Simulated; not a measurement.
# K2NaF6Mo, a composed functional: a self-consistent calculation at fixed positions

Program: an electronic-structure code (development build), plane waves with its own PAW datasets. The cell is strained, with displaced atoms. It was generated, and needn't be a real material.

## Input

Lengths are in Å, energies in eV and positions fractional. Keys for the starting density, mixing and convergence are left out.

```yaml
crystal:
  lattice:
    - [-0.052244, 4.301471, 4.290956]
    - [4.433493, -0.109007, 4.347718]
    - [4.293422, 4.218163, 0.031064]
  atoms:
    - { symbol: K, position: [0.238245, 0.277952, 0.238441] }
    - { symbol: K, position: [0.700258, 0.76697, 0.790098] }
    - { symbol: Na, position: [0.485253, 0.493383, 0.47765] }
    - { symbol: F, position: [0.797947, 0.195926, 0.208682] }
    - { symbol: F, position: [0.17508, 0.785918, 0.27991] }
    - { symbol: F, position: [0.238839, 0.78651, 0.684161] }
    - { symbol: F, position: [0.781698, 0.270756, 0.713872] }
    - { symbol: F, position: [0.250433, 0.246934, 0.757243] }
    - { symbol: F, position: [0.737005, 0.790207, 0.232691] }
    - { symbol: Mo, position: [0.004275, 0.999868, 0.046791] }
kpoints:
  mp_grid: { grid: [4, 4, 4], shift: [0.5, 0.5, 0.5] }
magnetization:
  spin_polarized: false
scf:
  occupations: { method: fermi_dirac }
  lower_state_search: "off"
hamiltonian:
  pseudopotentials: { kind: paw }
  xc: { exchange: { b88: 0.77, pbe: 0.23 }, correlation: pbe }
basis:
  ecutwfc: 420
```

## Result

- Free energy: -14398.4378 eV per cell, -1439.8438 eV per atom (its zero depends on the PAW datasets)
- Energy extrapolated to zero smearing: -14398.2637 eV per cell
- Valence electrons: 83
- k-points at the start of the run: 32
- Spin: not polarised

Electrons near each atom are the smooth valence density's integral over a sphere (radii in Å: K 1.40, Na 1.40, F 0.96, Mo 1.40). The spheres may overlap, only waves up to 11 Å⁻¹ are summed, and the values aren't ionic charges.

| Atom | Electrons |
|---|---|
| K 1 | 7.80 |
| K 2 | 7.80 |
| Na 3 | 8.50 |
| F 4 | 7.05 |
| F 5 | 6.87 |
| F 6 | 6.67 |
| F 7 | 6.67 |
| F 8 | 6.72 |
| F 9 | 6.71 |
| Mo 10 | 14.39 |

Long-wave Fourier components of the smooth valence density, as the integral over the cell of the density times exp(-iG·r), in electrons:

| h k l | d, Å | Re | Im |
|---|---|---|---|
| 0 1 0 | 5.122 | 8.76 | -0.28 |
| 1 0 0 | 5.034 | 7.59 | -1.17 |
| 1 1 1 | 4.955 | 4.10 | -5.00 |
| 0 0 1 | 4.909 | 2.10 | -4.31 |
| 0 1 1 | 4.386 | 18.0 | -6.39 |
| 1 0 1 | 4.311 | 16.1 | -1.14 |
| 1 1 0 | 4.303 | 16.7 | -0.29 |
| 1 -1 0 | 3.144 | 15.9 | 3.72 |
| 1 2 1 | 3.103 | 14.1 | -6.19 |
| 0 1 -1 | 3.054 | 12.7 | 2.02 |
| 1 0 -1 | 3.041 | 12.1 | 10.4 |
| 2 1 1 | 3.038 | 13.1 | 2.03 |
| 1 1 2 | 3.009 | 13.4 | -9.60 |
| 0 2 1 | 2.685 | 0.13 | -6.68 |

This state isn't known to be the ground state.
